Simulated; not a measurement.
# Bi2O2Cl2, PBE: a self-consistent calculation at fixed positions

Program: an electronic-structure code (development build), plane waves with its own PAW datasets. The cell is strained, with displaced atoms. It was generated, and needn't be a real material.

## Input

Lengths are in Å, energies in eV and positions fractional. Keys for the starting density, mixing and convergence are left out.

```yaml
crystal:
  lattice:
    - [3.795596, -0.013771, -0.02029]
    - [-0.013771, 3.802932, -0.034023]
    - [-0.038442, -0.06446, 7.153865]
  atoms:
    - { symbol: Bi, position: [0.995605, 0.491562, 0.174967] }
    - { symbol: Bi, position: [0.50162, 0.954064, 0.838586] }
    - { symbol: O, position: [0.035937, 0.010776, 0.021943] }
    - { symbol: O, position: [0.478116, 0.507124, 0.980127] }
    - { symbol: Cl, position: [0.981976, 0.526696, 0.665434] }
    - { symbol: Cl, position: [0.504868, 0.027215, 0.338277] }
kpoints:
  mp_grid: { grid: [5, 5, 3], shift: [0.5, 0.5, 0.5] }
magnetization:
  spin_polarized: false
scf:
  occupations: { method: fermi_dirac }
  lower_state_search: "off"
hamiltonian:
  pseudopotentials: { kind: paw }
  xc: pbe
basis:
  ecutwfc: 420
```

## Result

- Free energy: -28088.1093 eV per cell, -4681.3515 eV per atom (its zero depends on the PAW datasets)
- Energy extrapolated to zero smearing: -28088.1093 eV per cell
- Valence electrons: 56
- k-points at the start of the run: 38
- Spin: not polarised

Electrons near each atom are the smooth valence density's integral over a sphere (radii in Å: Bi 1.40, O 0.95, Cl 1.28). The spheres may overlap, only waves up to 11 Å⁻¹ are summed, and the values aren't ionic charges.

| Atom | Electrons |
|---|---|
| Bi 1 | 12.75 |
| Bi 2 | 12.90 |
| O 3 | 5.76 |
| O 4 | 5.78 |
| Cl 5 | 6.28 |
| Cl 6 | 6.27 |

Long-wave Fourier components of the smooth valence density, as its integral over the cell times exp(-iG·r), in electrons:

| h k l | d, Å | Re | Im |
|---|---|---|---|
| 0 0 1 | 7.153 | 17.6 | -0.51 |
| 0 1 0 | 3.802 | -0.36 | 2.09 |
| 1 0 0 | 3.795 | -0.12 | -0.78 |
| 0 0 2 | 3.576 | -4.09 | 0.77 |
| 0 1 -1 | 3.383 | 4.12 | -5.77 |
| 1 0 -1 | 3.368 | -0.42 | 7.63 |
| 1 0 1 | 3.338 | -0.87 | -11.3 |
| 0 1 1 | 3.333 | -3.32 | 7.70 |
| 1 -1 0 | 2.696 | -11.2 | 1.01 |
| 1 1 0 | 2.676 | -11.2 | -2.45 |
| 0 1 -2 | 2.629 | 2.38 | -14.8 |
| 1 0 -2 | 2.617 | -1.33 | 16.7 |
| 1 0 2 | 2.589 | -0.98 | -20.0 |
| 0 1 2 | 2.582 | -0.07 | 12.9 |

This state isn't known to be the ground state.
